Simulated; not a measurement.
# Nd2As4In2K4, RPBE: a self-consistent calculation at fixed positions

Program: an electronic-structure code (development build), plane waves with its own PAW datasets. The cell is a known structure type with other elements put in, then strained and with its atoms displaced. It was generated, and needn't be a real material.

## Input

Lengths are in Å, energies in eV and positions fractional. Keys for the starting density, mixing and convergence are left out.

```yaml
crystal:
  lattice:
    - [-0.053766, -0.017579, 6.876198]
    - [7.003203, 0.012909, -0.053671]
    - [3.543058, 7.671452, -3.484746]
  atoms:
    - { symbol: Nd, position: [0.269414, 0.034165, 0.997152] }
    - { symbol: Nd, position: [0.757989, 0.964602, 0.002016] }
    - { symbol: As, position: [0.596508, 0.600128, 0.203101] }
    - { symbol: As, position: [0.394662, 0.383686, 0.773007] }
    - { symbol: As, position: [0.912947, 0.79817, 0.758163] }
    - { symbol: As, position: [0.090283, 0.186221, 0.172564] }
    - { symbol: In, position: [0.758857, 0.468157, 0.007275] }
    - { symbol: In, position: [0.229395, 0.548185, 0.94717] }
    - { symbol: K, position: [0.839959, 0.474279, 0.641731] }
    - { symbol: K, position: [0.165312, 0.623146, 0.343942] }
    - { symbol: K, position: [0.653218, 0.049507, 0.365121] }
    - { symbol: K, position: [0.378267, 0.951078, 0.665064] }
kpoints:
  mp_grid: { grid: [3, 3, 3], shift: [0.5, 0.0, 0.5] }
magnetization:
  spin_polarized: false
scf:
  occupations: { method: fermi_dirac }
  lower_state_search: "off"
hamiltonian:
  pseudopotentials: { kind: paw }
  xc: rpbe
basis:
  ecutwfc: 420
```

## Result

- Free energy: -51511.1890 eV per cell, -4292.5991 eV per atom (its zero depends on the PAW datasets)
- Energy extrapolated to zero smearing: -51510.5268 eV per cell
- Valence electrons: 150
- k-points at the start of the run: 14
- Spin: not polarised

Electrons near each atom are the smooth valence density's integral over a sphere (radii in Å: Nd 1.40, As 1.40, In 1.40, K 1.40). The spheres may overlap, only waves up to 11 Å⁻¹ are summed, and the values aren't ionic charges.

| Atom | Electrons |
|---|---|
| Nd 1 | 11.65 |
| Nd 2 | 11.63 |
| As 3 | 13.99 |
| As 4 | 14.04 |
| As 5 | 14.18 |
| As 6 | 14.12 |
| In 7 | 11.50 |
| In 8 | 11.58 |
| K 9 | 7.91 |
| K 10 | 7.86 |
| K 11 | 7.86 |
| K 12 | 7.87 |

Long-wave Fourier components of the smooth valence density, as its integral over the cell times exp(-iG·r), in electrons:

| h k l | d, Å | Re | Im |
|---|---|---|---|
| 0 0 1 | 7.656 | 42.0 | 5.90 |
| 0 1 1 | 6.377 | -8.35 | -8.58 |
| 0 1 0 | 6.359 | -9.64 | 4.64 |
| 1 0 -1 | 6.284 | -2.18 | -3.61 |
| 1 0 0 | 6.260 | 0.57 | 0.18 |
| 1 -1 -1 | 4.944 | -2.81 | 2.37 |
| 1 1 0 | 4.869 | -6.91 | 1.54 |
| 1 -1 -2 | 4.165 | -20.8 | 17.7 |
| 1 -1 0 | 4.142 | 19.2 | -4.59 |
| 0 1 2 | 4.132 | 3.94 | -7.80 |
| 0 1 -1 | 4.117 | 3.87 | -1.28 |
| 1 1 -1 | 4.110 | 31.2 | -0.87 |
| 1 0 -2 | 4.108 | -5.44 | 7.19 |
| 1 1 1 | 4.106 | -27.0 | -14.5 |

This state isn't known to be the ground state.
